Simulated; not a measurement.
# HoSi2Ru3, PBE: a self-consistent calculation at fixed positions

Program: an electronic-structure code (development build), plane waves with its own PAW datasets. The cell is a known structure type with other elements put in, at an estimated volume. It was generated, and needn't be a real material.

## Input

Lengths are in Å, energies in eV and positions fractional. Keys for the starting density, mixing and convergence are left out.

```yaml
crystal:
  lattice:
    - [2.931359, 5.077257, 0.0]
    - [-2.931359, 5.077257, 0.0]
    - [0.0, 0.0, 3.235971]
  atoms:
    - { symbol: Ho, position: [0.0, 0.0, 0.0] }
    - { symbol: Si, position: [0.3333, 0.3334, 0.0] }
    - { symbol: Si, position: [0.6666, 0.6667, 0.0] }
    - { symbol: Ru, position: [0.5, 0.5, 0.5] }
    - { symbol: Ru, position: [0.5, 0.0, 0.5] }
    - { symbol: Ru, position: [0.0, 0.5, 0.5] }
kpoints:
  mp_grid: { grid: [4, 4, 6], shift: [0.0, 0.0, 0.5] }
magnetization:
  spin_polarized: false
scf:
  occupations: { method: gaussian, width: 0.1517 }
  lower_state_search: "off"
hamiltonian:
  pseudopotentials: { kind: paw }
  xc: pbe
basis:
  ecutwfc: 420
```

## Result

- Free energy: -30227.5877 eV per cell, -5037.9313 eV per atom (its zero depends on the PAW datasets)
- Energy extrapolated to zero smearing: -30227.3891 eV per cell
- Valence electrons: 77
- k-points at the start of the run: 21
- Spin: not polarised

Electrons near each atom are the smooth valence density's integral over a sphere (radii in Å: Ho 1.40, Si 1.40, Ru 1.40). The spheres may overlap, only waves up to 11 Å⁻¹ are summed, and the values aren't ionic charges.

| Atom | Electrons |
|---|---|
| Ho 1 | 18.88 |
| Si 2 | 4.36 |
| Si 3 | 4.36 |
| Ru 4 | 15.49 |
| Ru 5 | 15.49 |
| Ru 6 | 15.49 |

Long-wave Fourier components of the smooth valence density, as the integral over the cell of the density times exp(-iG·r), in electrons:

| h k l | d, Å | Re | Im |
|---|---|---|---|
| 0 1 0 | 5.077 | 1.67 | 0.00 |
| 1 0 0 | 5.077 | 1.67 | 0.00 |
| 1 1 0 | 5.077 | 1.67 | 0.00 |
| 0 0 1 | 3.236 | -14.1 | 0.00 |
| 1 -1 0 | 2.931 | 5.72 | 0.00 |
| 1 2 0 | 2.931 | 5.72 | 0.00 |
| 2 1 0 | 2.931 | 5.72 | 0.00 |
| 0 1 1 | 2.729 | 20.7 | 0.00 |
| 0 1 -1 | 2.729 | 20.7 | 0.00 |
| 1 0 1 | 2.729 | 20.7 | 0.00 |
| 1 0 -1 | 2.729 | 20.7 | 0.00 |
| 1 1 1 | 2.729 | 20.7 | 0.00 |
| 1 1 -1 | 2.729 | 20.7 | 0.00 |
| 0 2 0 | 2.539 | 35.6 | 0.00 |

This state isn't known to be the ground state. Spin polarisation was switched off, and a magnetic state may lie much lower.
